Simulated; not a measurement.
# O2Na5SNiZn, PBE: a self-consistent calculation at fixed positions

Program: an electronic-structure code (development build), plane waves with its own PAW datasets. The cell is a crystal's, with a point defect. It was generated, and needn't be a real material.

## Input

Lengths are in Å, energies in eV and positions fractional. Keys for the starting density, mixing and convergence are left out.

```yaml
crystal:
  lattice:
    - [4.531841, -0.039743, -0.134199]
    - [-0.039743, 4.907892, 0.047483]
    - [-0.238454, 0.08437, 8.264658]
  atoms:
    - { symbol: O, position: [0.004989, 0.992281, 0.222298] }
    - { symbol: O, position: [0.004476, 0.994773, 0.787747] }
    - { symbol: Na, position: [0.985364, 0.497814, 0.26175] }
    - { symbol: Na, position: [0.47883, 0.978945, 0.259282] }
    - { symbol: Na, position: [0.001804, 0.504155, 0.736304] }
    - { symbol: Na, position: [0.496909, 0.002875, 0.735285] }
    - { symbol: S, position: [0.512211, 0.487983, 0.508722] }
    - { symbol: Na, position: [0.988031, 0.017516, 0.490553] }
    - { symbol: Ni, position: [0.99962, 0.002291, 0.002113] }
    - { symbol: Zn, position: [0.549903, 0.379599, 0.993726] }
kpoints:
  mp_grid: { grid: [4, 4, 2], shift: [0.0, 0.0, 0.5] }
magnetization:
  spin_polarized: false
scf:
  occupations: { method: fermi_dirac }
  lower_state_search: "off"
hamiltonian:
  pseudopotentials: { kind: paw }
  xc: pbe
basis:
  ecutwfc: 420
```

## Result

- Free energy: -18631.3578 eV per cell, -1863.1358 eV per atom (its zero depends on the PAW datasets)
- Energy extrapolated to zero smearing: -18631.2426 eV per cell
- Valence electrons: 93
- k-points at the start of the run: 16
- Spin: not polarised

Electrons near each atom are the smooth valence density's integral over a sphere (radii in Å: O 0.95, Na 1.40, S 1.32, Ni 1.38, Zn 1.40). The spheres may overlap, only waves up to 11 Å⁻¹ are summed, and the values aren't ionic charges.

| Atom | Electrons |
|---|---|
| O 1 | 5.64 |
| O 2 | 5.63 |
| Na 3 | 8.30 |
| Na 4 | 8.41 |
| Na 5 | 8.31 |
| Na 6 | 8.39 |
| S 7 | 5.22 |
| Na 8 | 8.34 |
| Ni 9 | 18.12 |
| Zn 10 | 10.96 |

Long-wave Fourier components of the smooth valence density, as its integral over the cell times exp(-iG·r), in electrons:

| h k l | d, Å | Re | Im |
|---|---|---|---|
| 0 0 1 | 8.253 | 14.4 | -0.08 |
| 0 1 0 | 4.907 | 22.6 | -7.07 |
| 1 0 0 | 4.526 | 20.3 | 3.18 |
| 0 1 1 | 4.253 | 8.46 | -6.98 |
| 0 1 -1 | 4.183 | 6.10 | -4.58 |
| 0 0 2 | 4.126 | -2.63 | 0.73 |
| 1 0 -1 | 4.069 | 4.97 | 3.44 |
| 1 0 1 | 3.874 | 4.35 | 0.78 |
| 1 -1 0 | 3.353 | 10.4 | -8.35 |
| 1 1 0 | 3.300 | 14.4 | 1.17 |
| 0 1 2 | 3.188 | 3.11 | -7.85 |
| 1 -1 -1 | 3.170 | 12.3 | -7.86 |
| 1 0 -2 | 3.142 | 1.05 | 3.22 |
| 0 1 -2 | 3.129 | 2.33 | -8.77 |

This state isn't known to be the ground state.
